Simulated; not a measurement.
# Ni, a composed functional: a self-consistent calculation at fixed positions

Program: an electronic-structure code (development build), plane waves with its own PAW datasets. The system is an isolated atom, molecule or cluster in a periodic box.

## Input

Lengths are in Å, energies in eV and positions fractional. Keys for the starting density, mixing and convergence are left out.

```yaml
crystal:
  lattice:
    - [8.590043, 0.0, 0.0]
    - [0.0, 8.590043, 0.0]
    - [0.0, 0.0, 8.590043]
  atoms:
    - { symbol: Ni, position: [0.5, 0.5, 0.5], spin: 2.0 }
kpoints:
  mp_grid: { grid: [1, 1, 1], shift: [0.0, 0.0, 0.0] }
magnetization:
  spin_polarized: true
scf:
  occupations: { method: fermi_dirac }
hamiltonian:
  pseudopotentials: { kind: paw }
  xc: { exchange: { rpbe: 0.75, b88: 0.25 }, correlation: pbesol }
basis:
  ecutwfc: 420
```

## Result

- Free energy: -5846.5588 eV per cell, -5846.5588 eV per atom (its zero depends on the PAW datasets)
- Energy extrapolated to zero smearing: -5846.4640 eV per cell
- Valence electrons: 18
- k-points at the start of the run: 1 (the crystal's symmetry wasn't imposed)
- Spin: collinear
- Total spin moment of the cell: about 2.0 μB

Electrons near each atom are the smooth valence density's integral over a sphere (radii in Å: Ni 1.38). The spheres may overlap, only waves up to 11 Å⁻¹ are summed, and the values aren't ionic charges. The spin moments are the program's own, from other spheres that don't overlap.

| Atom | Electrons | Spin moment, μB |
|---|---|---|
| Ni 1 | 16.78 | 2.00 |

Long-wave Fourier components of the smooth valence density, as its integral over the cell times exp(-iG·r), in electrons:

| h k l | d, Å | Re | Im |
|---|---|---|---|
| 0 0 1 | 8.590 | -17.2 | 0.00 |
| 0 1 0 | 8.590 | -17.2 | 0.00 |
| 1 0 0 | 8.590 | -17.2 | 0.00 |
| 0 1 1 | 6.074 | 16.5 | 0.00 |
| 0 1 -1 | 6.074 | 16.5 | 0.00 |
| 1 0 1 | 6.074 | 16.5 | 0.00 |
| 1 0 -1 | 6.074 | 16.5 | 0.00 |
| 1 1 0 | 6.074 | 16.5 | 0.00 |
| 1 -1 0 | 6.074 | 16.5 | 0.00 |
| 1 1 1 | 4.960 | -16.0 | 0.00 |
| 1 1 -1 | 4.960 | -16.0 | 0.00 |
| 1 -1 1 | 4.960 | -16.0 | 0.00 |
| 1 -1 -1 | 4.960 | -15.9 | 0.00 |
| 0 0 2 | 4.295 | 15.4 | 0.00 |

This state isn't known to be the ground state.
